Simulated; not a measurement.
# GdBi2O4I, PBE: a self-consistent calculation at fixed positions

Program: an electronic-structure code (development build), plane waves with its own PAW datasets. The cell matches entry 1526543 of the Crystallography Open Database, at 1.024 times its volume per atom.

## Input

Lengths are in Å, energies in eV and positions fractional. Keys for the starting density, mixing and convergence are left out.

```yaml
crystal:
  lattice:
    - [3.956496, 0.0, 0.0]
    - [0.0, 3.956496, 0.0]
    - [0.0, 0.0, 9.653138]
  atoms:
    - { symbol: Gd, position: [0.0, 0.0, 0.0] }
    - { symbol: Bi, position: [0.5, 0.5, 0.7396] }
    - { symbol: Bi, position: [0.5, 0.5, 0.2604] }
    - { symbol: O, position: [0.5, 0.0, 0.856] }
    - { symbol: O, position: [0.0, 0.5, 0.856] }
    - { symbol: O, position: [0.5, 0.0, 0.144] }
    - { symbol: O, position: [0.0, 0.5, 0.144] }
    - { symbol: I, position: [0.0, 0.0, 0.5] }
kpoints:
  mp_grid: { grid: [5, 5, 2], shift: [0.0, 0.0, 0.5] }
magnetization:
  spin_polarized: false
scf:
  occupations: { method: fermi_dirac }
  lower_state_search: "off"
hamiltonian:
  pseudopotentials: { kind: paw }
  xc: pbe
basis:
  ecutwfc: 420
```

## Result

- Free energy: -43905.4451 eV per cell, -5488.1806 eV per atom (its zero depends on the PAW datasets)
- Energy extrapolated to zero smearing: -43905.0902 eV per cell
- Valence electrons: 89
- k-points at the start of the run: 6
- Spin: not polarised

Electrons near each atom are the smooth valence density's integral over a sphere (radii in Å: Gd 1.40, Bi 1.40, O 0.95, I 1.40). The spheres may overlap, only waves up to 11 Å⁻¹ are summed, and the values aren't ionic charges.

| Atom | Electrons |
|---|---|
| Gd 1 | 15.83 |
| Bi 2 | 12.67 |
| Bi 3 | 12.67 |
| O 4 | 5.65 |
| O 5 | 5.65 |
| O 6 | 5.65 |
| O 7 | 5.65 |
| I 8 | 15.12 |

Long-wave Fourier components of the smooth valence density, as its integral over the cell times exp(-iG·r), in electrons:

| h k l | d, Å | Re | Im |
|---|---|---|---|
| 0 0 1 | 9.653 | 13.5 | 0.00 |
| 0 0 2 | 4.827 | 0.42 | 0.00 |
| 0 1 0 | 3.957 | 5.41 | 0.00 |
| 1 0 0 | 3.957 | 5.41 | 0.00 |
| 0 1 1 | 3.661 | 1.75 | 0.00 |
| 0 1 -1 | 3.661 | 1.75 | 0.00 |
| 1 0 1 | 3.661 | 1.75 | 0.00 |
| 1 0 -1 | 3.661 | 1.75 | 0.00 |
| 0 0 3 | 3.218 | -13.5 | 0.00 |
| 0 1 2 | 3.060 | 36.9 | 0.00 |
| 0 1 -2 | 3.060 | 36.9 | 0.00 |
| 1 0 2 | 3.060 | 36.9 | 0.00 |
| 1 0 -2 | 3.060 | 36.9 | 0.00 |
| 1 1 0 | 2.798 | 16.6 | 0.00 |

This state isn't known to be the ground state.
